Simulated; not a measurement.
# Li2SbZn, r2SCAN with spin-orbit coupling: a self-consistent calculation at fixed positions

Program: an electronic-structure code (development build), plane waves with its own PAW datasets. The cell is a known structure type with other elements put in, at an estimated volume. It was generated, and needn't be a real material.

## Input

Lengths are in Å, energies in eV and positions fractional. Keys for the starting density, mixing and convergence are left out.

```yaml
crystal:
  lattice:
    - [0.0, 3.346836, 3.346836]
    - [3.346836, 0.0, 3.346836]
    - [3.346836, 3.346836, 0.0]
  atoms:
    - { symbol: Li, position: [0.25, 0.25, 0.25] }
    - { symbol: Li, position: [0.75, 0.75, 0.75] }
    - { symbol: Sb, position: [0.0, 0.0, 0.0] }
    - { symbol: Zn, position: [0.5, 0.5, 0.5] }
kpoints:
  mp_grid: { grid: [5, 5, 5], shift: [0.0, 0.0, 0.0] }
magnetization:
  noncollinear: true
  spin_orbit: true
scf:
  occupations: { method: gaussian, width: 0.1745 }
hamiltonian:
  pseudopotentials: { kind: paw_fr }
  xc: r2scan
basis:
  ecutwfc: 500
```

## Result

- Free energy: -10223.4774 eV per cell, -2555.8694 eV per atom (its zero depends on the PAW datasets)
- Energy extrapolated to zero smearing: -10223.4576 eV per cell
- Valence electrons: 33
- k-points at the start of the run: 10
- Spin: spinor wavefunctions, with every site's spin moment under 0.01 μB

Electrons near each atom are the smooth valence density's integral over a sphere (radii in Å: Li 1.40, Sb 1.40, Zn 1.40). The spheres may overlap, only waves up to 11 Å⁻¹ are summed, and the values aren't ionic charges.

| Atom | Electrons |
|---|---|
| Li 1 | 2.67 |
| Li 2 | 2.67 |
| Sb 3 | 13.13 |
| Zn 4 | 10.98 |

Long-wave Fourier components of the smooth valence density, as the integral over the cell of the density times exp(-iG·r), in electrons:

| h k l | d, Å | Re | Im |
|---|---|---|---|
| 0 0 1 | 3.865 | 1.19 | 0.00 |
| 0 1 0 | 3.865 | 1.19 | 0.00 |
| 1 0 0 | 3.865 | 1.19 | 0.00 |
| 1 1 1 | 3.865 | 1.19 | 0.00 |
| 0 1 1 | 3.347 | 14.7 | 0.00 |
| 1 0 1 | 3.347 | 14.7 | 0.00 |
| 1 1 0 | 3.347 | 14.7 | 0.00 |
| 0 1 -1 | 2.367 | 17.5 | 0.00 |
| 1 0 -1 | 2.367 | 17.5 | 0.00 |
| 1 1 2 | 2.367 | 17.5 | 0.00 |
| 1 2 1 | 2.367 | 17.5 | 0.00 |
| 1 -1 0 | 2.367 | 17.5 | 0.00 |
| 2 1 1 | 2.367 | 17.5 | 0.00 |
| 0 2 1 | 2.018 | -0.60 | 0.00 |

This state isn't known to be the ground state.
